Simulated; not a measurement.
# S6N4O4, a composed functional: a self-consistent calculation at fixed positions

Program: an electronic-structure code (development build), plane waves with its own PAW datasets. The cell is strained, with displaced atoms. It was generated, and needn't be a real material.

## Input

Lengths are in Å, energies in eV and positions fractional. Keys for the starting density, mixing and convergence are left out.

```yaml
crystal:
  lattice:
    - [-0.021791, 4.514669, -0.077188]
    - [8.035943, -2.296714, -0.188258]
    - [1.011744, 0.108265, -6.52045]
  atoms:
    - { symbol: S, position: [0.901191, 0.32175, 0.867213] }
    - { symbol: S, position: [0.546481, 0.692428, 0.642876] }
    - { symbol: S, position: [0.102795, 0.704225, 0.123568] }
    - { symbol: S, position: [0.423264, 0.310525, 0.349165] }
    - { symbol: "N", position: [0.703785, 0.131142, 0.789167] }
    - { symbol: "N", position: [0.508776, 0.841624, 0.692718] }
    - { symbol: "N", position: [0.306088, 0.879324, 0.183558] }
    - { symbol: "N", position: [0.443247, 0.13988, 0.316602] }
    - { symbol: O, position: [0.22527, 0.348683, 0.879347] }
    - { symbol: O, position: [0.870729, 0.654035, 0.617044] }
    - { symbol: O, position: [0.805592, 0.64454, 0.093758] }
    - { symbol: O, position: [0.142604, 0.354596, 0.385375] }
    - { symbol: S, position: [0.883158, 0.015399, 0.728045] }
    - { symbol: S, position: [0.08672, 0.006116, 0.233431] }
kpoints:
  mp_grid: { grid: [4, 3, 3], shift: [0.5, 0.0, 0.5] }
magnetization:
  spin_polarized: false
scf:
  occupations: { method: fermi_dirac, width: 0.0133 }
  lower_state_search: "off"
hamiltonian:
  pseudopotentials: { kind: paw }
  xc: { exchange: r2scan, correlation: pbesol }
basis:
  ecutwfc: 500
```

## Result

- Free energy: -9260.5398 eV per cell, -661.4671 eV per atom (its zero depends on the PAW datasets)
- Energy extrapolated to zero smearing: -9260.5398 eV per cell
- Valence electrons: 80
- k-points at the start of the run: 18
- Spin: not polarised

Electrons near each atom are the smooth valence density's integral over a sphere (radii in Å: S 1.32, N 1.02, O 0.95). The spheres may overlap, only waves up to 11 Å⁻¹ are summed, and the values aren't ionic charges.

| Atom | Electrons |
|---|---|
| S 1 | 6.78 |
| S 2 | 7.11 |
| S 3 | 7.73 |
| S 4 | 7.42 |
| N 5 | 5.20 |
| N 6 | 5.30 |
| N 7 | 5.11 |
| N 8 | 5.15 |
| O 9 | 5.95 |
| O 10 | 5.71 |
| O 11 | 6.10 |
| O 12 | 5.92 |
| S 13 | 6.03 |
| S 14 | 5.70 |

Long-wave Fourier components of the smooth valence density, as its integral over the cell times exp(-iG·r), in electrons:

| h k l | d, Å | Re | Im |
|---|---|---|---|
| 0 1 0 | 7.895 | 1.40 | -0.22 |
| 0 0 1 | 6.486 | 0.49 | 1.20 |
| 0 1 1 | 5.528 | -2.12 | -0.09 |
| 0 1 -1 | 4.617 | 0.89 | 1.86 |
| 1 -1 0 | 4.356 | 2.46 | -0.13 |
| 1 0 0 | 4.321 | 3.91 | -1.85 |
| 0 2 0 | 3.947 | -11.4 | -0.29 |
| 1 0 1 | 3.742 | -9.64 | -0.60 |
| 0 2 1 | 3.682 | 1.94 | -1.16 |
| 1 -1 -1 | 3.644 | 13.4 | -0.78 |
| 1 -1 1 | 3.589 | -21.4 | -3.29 |
| 1 0 -1 | 3.466 | 20.3 | 0.71 |
| 1 -2 0 | 3.452 | -15.5 | 2.32 |
| 1 1 0 | 3.400 | -13.5 | -0.02 |

This state isn't known to be the ground state.
